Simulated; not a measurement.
# Tl3Sm, PBE: a self-consistent calculation at fixed positions

Program: an electronic-structure code (development build), plane waves with its own PAW datasets. The cell matches entry 1527290 of the Crystallography Open Database, at 1.025 times its volume per atom.

## Input

Lengths are in Å, energies in eV and positions fractional. Keys for the starting density, mixing and convergence are left out.

```yaml
crystal:
  lattice:
    - [4.751779, 0.0, 0.0]
    - [0.0, 4.751779, 0.0]
    - [0.0, 0.0, 4.751779]
  atoms:
    - { symbol: Tl, position: [0.0, 0.5, 0.5] }
    - { symbol: Tl, position: [0.5, 0.0, 0.5] }
    - { symbol: Tl, position: [0.5, 0.5, 0.0] }
    - { symbol: Sm, position: [0.0, 0.0, 0.0] }
kpoints:
  mp_grid: { grid: [4, 4, 4], shift: [0.0, 0.0, 0.0] }
magnetization:
  spin_polarized: false
scf:
  occupations: { method: fermi_dirac }
  lower_state_search: "off"
hamiltonian:
  pseudopotentials: { kind: paw }
  xc: pbe
basis:
  ecutwfc: 420
```

## Result

- Free energy: -42573.6612 eV per cell, -10643.4153 eV per atom (its zero depends on the PAW datasets)
- Energy extrapolated to zero smearing: -42573.2518 eV per cell
- Valence electrons: 55
- k-points at the start of the run: 10
- Spin: not polarised

Electrons near each atom are the smooth valence density's integral over a sphere (radii in Å: Tl 1.40, Sm 1.40). The spheres may overlap, only waves up to 11 Å⁻¹ are summed, and the values aren't ionic charges.

| Atom | Electrons |
|---|---|
| Tl 1 | 11.33 |
| Tl 2 | 11.33 |
| Tl 3 | 11.33 |
| Sm 4 | 13.69 |

Long-wave Fourier components of the smooth valence density, as its integral over the cell times exp(-iG·r), in electrons:

| h k l | d, Å | Re | Im |
|---|---|---|---|
| 0 0 1 | 4.752 | 2.20 | 0.00 |
| 0 1 0 | 4.752 | 2.20 | 0.00 |
| 1 0 0 | 4.752 | 2.20 | 0.00 |
| 0 1 1 | 3.360 | 1.77 | 0.00 |
| 0 1 -1 | 3.360 | 1.77 | 0.00 |
| 1 0 1 | 3.360 | 1.77 | 0.00 |
| 1 0 -1 | 3.360 | 1.77 | 0.00 |
| 1 1 0 | 3.360 | 1.77 | 0.00 |
| 1 -1 0 | 3.360 | 1.77 | 0.00 |
| 1 1 1 | 2.743 | 26.5 | 0.00 |
| 1 1 -1 | 2.743 | 26.5 | 0.00 |
| 1 -1 1 | 2.743 | 26.5 | 0.00 |
| 1 -1 -1 | 2.743 | 26.5 | 0.00 |
| 0 0 2 | 2.376 | 21.9 | 0.00 |

This state isn't known to be the ground state.
